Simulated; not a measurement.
# Ba2PdO3, PBE +U: a self-consistent calculation at fixed positions

Program: an electronic-structure code (development build), plane waves with its own PAW datasets. The cell matches entry 1000071 of the Crystallography Open Database, at 0.990 times its volume per atom.

## Input

Lengths are in Å, energies in eV and positions fractional. Keys for the starting density, mixing and convergence are left out.

```yaml
crystal:
  lattice:
    - [0.0, 0.0, 3.822972]
    - [0.0, -4.065932, 0.0]
    - [6.64451, 2.032966, -1.911486]
  atoms:
    - { symbol: Ba, position: [0.3539, 0.3539, 0.7078] }
    - { symbol: Ba, position: [0.6461, 0.6461, 0.2922] }
    - { symbol: Pd, position: [0.0, 0.0, 0.0] }
    - { symbol: O, position: [0.0, 0.5, 0.0] }
    - { symbol: O, position: [0.1519, 0.1519, 0.3038] }
    - { symbol: O, position: [0.8481, 0.8481, 0.6962] }
kpoints:
  mp_grid: { grid: [5, 5, 3], shift: [0.0, 0.5, 0.5] }
magnetization:
  spin_polarized: true
scf:
  occupations: { method: fermi_dirac }
hamiltonian:
  pseudopotentials: { kind: paw }
  xc: pbe
  hubbard:
    projectors: all-electron-ortho-atomic
    sites: [{ species: Pd, l: d, u_eff: 1.07 }]
    double_counting: amf
basis:
  ecutwfc: 420
```

## Result

- Free energy: -20578.7723 eV per cell, -3429.7954 eV per atom (its zero depends on the PAW datasets)
- Energy extrapolated to zero smearing: -20578.7695 eV per cell
- Valence electrons: 56
- k-points at the start of the run: 38
- Spin: collinear, with every site's spin moment under 0.01 μB

Electrons near each atom are the smooth valence density's integral over a sphere (radii in Å: Ba 1.40, Pd 1.40, O 0.95). The spheres may overlap, only waves up to 11 Å⁻¹ are summed, and the values aren't ionic charges.

| Atom | Electrons |
|---|---|
| Ba 1 | 7.44 |
| Ba 2 | 7.44 |
| Pd 3 | 17.61 |
| O 4 | 5.68 |
| O 5 | 5.63 |
| O 6 | 5.63 |

Eigenvalues of the Hubbard occupation matrices (spin up; spin down):

- Pd 3 4d: 0.49 0.93 0.99 0.99 0.99; 0.49 0.93 0.99 0.99 0.99

Long-wave Fourier components of the smooth valence density, as its integral over the cell times exp(-iG·r), in electrons:

| h k l | d, Å | Re | Im |
|---|---|---|---|
| 0 0 1 | 6.644 | 14.1 | 0.00 |
| 0 1 0 | 3.888 | 8.28 | 0.00 |
| 0 1 -1 | 3.888 | 8.28 | 0.00 |
| 1 0 0 | 3.674 | 18.3 | 0.00 |
| 1 0 -1 | 3.674 | 18.3 | 0.00 |
| 0 0 2 | 3.322 | 2.50 | 0.00 |
| 0 1 1 | 2.995 | 4.70 | 0.00 |
| 0 1 -2 | 2.995 | 4.70 | 0.00 |
| 1 0 1 | 2.894 | 13.0 | 0.00 |
| 1 0 -2 | 2.894 | 13.0 | 0.00 |
| 1 1 -1 | 2.785 | 21.1 | 0.00 |
| 1 -1 0 | 2.785 | 21.1 | 0.00 |
| 1 1 0 | 2.569 | 1.99 | 0.00 |
| 1 1 -2 | 2.569 | 1.99 | 0.00 |

This state isn't known to be the ground state.
